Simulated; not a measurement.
# Hf2V4, r2SCAN: a self-consistent calculation at fixed positions

Program: an electronic-structure code (development build), plane waves with its own PAW datasets. The cell is strained, with displaced atoms. It was generated, and needn't be a real material.

## Input

Lengths are in Å, energies in eV and positions fractional. Keys for the starting density, mixing and convergence are left out.

```yaml
crystal:
  lattice:
    - [-0.028247, 3.64259, 3.649571]
    - [3.658316, -0.053689, 3.675013]
    - [3.632197, 3.641913, -0.02757]
  atoms:
    - { symbol: Hf, position: [0.005447, 0.998042, 0.987551] }
    - { symbol: Hf, position: [0.257571, 0.250634, 0.253913] }
    - { symbol: V, position: [0.622284, 0.630547, 0.624596] }
    - { symbol: V, position: [0.121306, 0.627511, 0.626296] }
    - { symbol: V, position: [0.637231, 0.609371, 0.11378] }
    - { symbol: V, position: [0.609022, 0.126796, 0.64006] }
kpoints:
  mp_grid: { grid: [4, 4, 4], shift: [0.0, 0.5, 0.0] }
magnetization:
  spin_polarized: false
scf:
  occupations: { method: fermi_dirac, width: 0.0158 }
  lower_state_search: "off"
hamiltonian:
  pseudopotentials: { kind: paw }
  xc: r2scan
basis:
  ecutwfc: 500
```

## Result

- Free energy: -43133.9511 eV per cell, -7188.9919 eV per atom (its zero depends on the PAW datasets)
- Energy extrapolated to zero smearing: -43133.9463 eV per cell
- Valence electrons: 104
- k-points at the start of the run: 32
- Spin: not polarised

Electrons near each atom are the smooth valence density's integral over a sphere (radii in Å: Hf 1.40, V 1.40). The spheres may overlap, only waves up to 11 Å⁻¹ are summed, and the values aren't ionic charges.

| Atom | Electrons |
|---|---|
| Hf 1 | 24.02 |
| Hf 2 | 24.01 |
| V 3 | 12.46 |
| V 4 | 12.44 |
| V 5 | 12.44 |
| V 6 | 12.42 |

Long-wave Fourier components of the smooth valence density, as its integral over the cell times exp(-iG·r), in electrons:

| h k l | d, Å | Re | Im |
|---|---|---|---|
| 0 1 0 | 4.276 | 5.93 | -6.62 |
| 1 0 0 | 4.237 | 5.32 | -7.28 |
| 0 0 1 | 4.236 | 7.09 | -3.50 |
| 1 1 1 | 4.193 | 8.71 | 6.79 |
| 1 1 0 | 3.676 | -0.88 | 0.55 |
| 1 0 1 | 3.668 | 0.19 | 2.27 |
| 0 1 1 | 3.659 | -1.22 | 2.16 |
| 0 1 -1 | 2.616 | 31.4 | -1.85 |
| 1 -1 0 | 2.610 | 31.3 | -3.43 |
| 1 0 -1 | 2.594 | 31.1 | 0.29 |
| 1 2 1 | 2.592 | 31.0 | 1.59 |
| 2 1 1 | 2.578 | 30.9 | -0.93 |
| 1 1 2 | 2.572 | 30.9 | -1.37 |
| 1 -1 1 | 2.230 | 21.2 | -22.6 |

This state isn't known to be the ground state.
